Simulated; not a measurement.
# O7Sc2Si2, r2SCAN: a self-consistent calculation at fixed positions

Program: an electronic-structure code (development build), plane waves with its own PAW datasets. The cell is strained, with displaced atoms. It was generated, and needn't be a real material.

## Input

Lengths are in Å, energies in eV and positions fractional. Keys for the starting density, mixing and convergence are left out.

```yaml
crystal:
  lattice:
    - [3.221612, 4.211092, -0.013443]
    - [3.209432, -4.201771, 0.000359]
    - [1.032636, 0.0089, -4.535705]
  atoms:
    - { symbol: O, position: [0.395563, 0.087516, 0.799854] }
    - { symbol: O, position: [0.884334, 0.613604, 0.20941] }
    - { symbol: O, position: [0.634778, 0.936655, 0.166961] }
    - { symbol: O, position: [0.099311, 0.397971, 0.764798] }
    - { symbol: O, position: [0.003675, 0.017762, 0.496467] }
    - { symbol: O, position: [0.375038, 0.379129, 0.280076] }
    - { symbol: O, position: [0.589518, 0.586324, 0.769981] }
    - { symbol: Sc, position: [0.308138, 0.680989, 0.008199] }
    - { symbol: Sc, position: [0.718935, 0.314442, 0.998316] }
    - { symbol: Si, position: [0.226094, 0.22719, 0.574935] }
    - { symbol: Si, position: [0.776466, 0.780307, 0.393447] }
kpoints:
  mp_grid: { grid: [4, 4, 4], shift: [0.0, 0.0, 0.0] }
magnetization:
  spin_polarized: false
scf:
  occupations: { method: fermi_dirac, width: 0.0197 }
  lower_state_search: "off"
hamiltonian:
  pseudopotentials: { kind: paw }
  xc: r2scan
basis:
  ecutwfc: 500
```

## Result

- Free energy: -9555.9939 eV per cell, -868.7267 eV per atom (its zero depends on the PAW datasets)
- Energy extrapolated to zero smearing: -9555.9939 eV per cell
- Valence electrons: 72
- k-points at the start of the run: 36
- Spin: not polarised

Electrons near each atom are the smooth valence density's integral over a sphere (radii in Å: O 0.95, Sc 1.40, Si 1.40). The spheres may overlap, only waves up to 11 Å⁻¹ are summed, and the values aren't ionic charges.

| Atom | Electrons |
|---|---|
| O 1 | 5.85 |
| O 2 | 6.05 |
| O 3 | 5.93 |
| O 4 | 5.98 |
| O 5 | 6.08 |
| O 6 | 6.04 |
| O 7 | 5.84 |
| Sc 8 | 10.01 |
| Sc 9 | 10.18 |
| Si 10 | 8.67 |
| Si 11 | 7.00 |

Long-wave Fourier components of the smooth valence density, as its integral over the cell times exp(-iG·r), in electrons:

| h k l | d, Å | Re | Im |
|---|---|---|---|
| 1 0 0 | 5.031 | -6.53 | 0.47 |
| 0 1 0 | 5.021 | -8.23 | -2.22 |
| 0 0 1 | 4.534 | 13.5 | -0.04 |
| 1 -1 0 | 4.206 | 1.82 | 1.58 |
| 1 0 1 | 3.721 | -3.54 | 1.97 |
| 0 1 1 | 3.708 | -2.49 | 1.40 |
| 1 1 0 | 3.134 | -0.73 | 0.45 |
| 0 1 -1 | 3.102 | -13.3 | 3.10 |
| 1 0 -1 | 3.099 | -16.2 | 4.06 |
| 1 -1 1 | 3.089 | -18.2 | -0.62 |
| 1 -1 -1 | 3.079 | -17.3 | 1.81 |
| 1 1 1 | 2.900 | 15.0 | -0.02 |
| 2 -1 0 | 2.562 | 7.39 | -1.33 |
| 1 -2 0 | 2.558 | 4.75 | 0.08 |

This state isn't known to be the ground state.
